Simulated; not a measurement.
# Mg2C2Ni6, a composed functional: a self-consistent calculation at fixed positions

Program: an electronic-structure code (development build), plane waves with its own PAW datasets. The cell is disordered. It was generated, and needn't be a real material.

## Input

Lengths are in Å, energies in eV and positions fractional. Keys for the starting density, mixing and convergence are left out.

```yaml
crystal:
  lattice:
    - [4.971109, 0.541398, 0.108876]
    - [-0.493314, 3.942948, 0.324041]
    - [-0.374985, -0.864674, 5.735217]
  atoms:
    - { symbol: Mg, position: [0.882457, 0.272151, 0.938556] }
    - { symbol: Mg, position: [0.58111, 0.774754, 0.002703] }
    - { symbol: C, position: [0.350712, 0.868416, 0.300511] }
    - { symbol: C, position: [0.137302, 0.721692, 0.972285] }
    - { symbol: Ni, position: [0.671116, 0.214865, 0.402289] }
    - { symbol: Ni, position: [0.980193, 0.640977, 0.285627] }
    - { symbol: Ni, position: [0.391706, 0.648359, 0.608707] }
    - { symbol: Ni, position: [0.855683, 0.713763, 0.666945] }
    - { symbol: Ni, position: [0.337857, 0.28177, 0.110153] }
    - { symbol: Ni, position: [0.10414, 0.180377, 0.573878] }
kpoints:
  mp_grid: { grid: [4, 5, 3], shift: [0.0, 0.0, 0.0] }
magnetization:
  spin_polarized: false
scf:
  occupations: { method: methfessel_paxton, width: 0.0206 }
  lower_state_search: "off"
hamiltonian:
  pseudopotentials: { kind: paw }
  xc:
    exchange: { pbe: { weight: 1.0, kappa: 0.981, mu: 0.1058 } }
    correlation: { pbe: { weight: 1.0, beta: 0.046 } }
basis:
  ecutwfc: 420
```

## Result

- Free energy: -39090.3977 eV per cell, -3909.0398 eV per atom (its zero depends on the PAW datasets)
- Energy extrapolated to zero smearing: -39090.3977 eV per cell
- Valence electrons: 136
- k-points at the start of the run: 31
- Spin: not polarised

Electrons near each atom are the smooth valence density's integral over a sphere (radii in Å: Mg 1.40, C 1.06, Ni 1.38). The spheres may overlap, only waves up to 11 Å⁻¹ are summed, and the values aren't ionic charges.

| Atom | Electrons |
|---|---|
| Mg 1 | 9.54 |
| Mg 2 | 9.69 |
| C 3 | 3.56 |
| C 4 | 3.52 |
| Ni 5 | 17.72 |
| Ni 6 | 18.00 |
| Ni 7 | 17.76 |
| Ni 8 | 17.97 |
| Ni 9 | 17.89 |
| Ni 10 | 17.74 |

Long-wave Fourier components of the smooth valence density, as its integral over the cell times exp(-iG·r), in electrons:

| h k l | d, Å | Re | Im |
|---|---|---|---|
| 0 0 1 | 5.792 | -21.0 | -3.48 |
| 1 0 0 | 4.992 | 9.11 | 0.10 |
| 0 1 0 | 3.979 | -13.8 | 0.21 |
| 1 0 -1 | 3.898 | -6.29 | -9.05 |
| 1 0 1 | 3.675 | -11.4 | 0.62 |
| 0 1 -1 | 3.376 | 14.8 | -4.93 |
| 0 1 1 | 3.192 | -15.9 | -2.34 |
| 1 -1 0 | 3.139 | 5.29 | -0.88 |
| 1 1 0 | 3.085 | -10.3 | 4.73 |
| 0 0 2 | 2.896 | 11.1 | -23.4 |
| 1 1 -1 | 2.822 | -36.8 | -6.87 |
| 1 -1 1 | 2.771 | -15.8 | 18.6 |
| 1 -1 -1 | 2.748 | 22.8 | -16.8 |
| 1 1 1 | 2.634 | 7.81 | 7.70 |

This state isn't known to be the ground state.
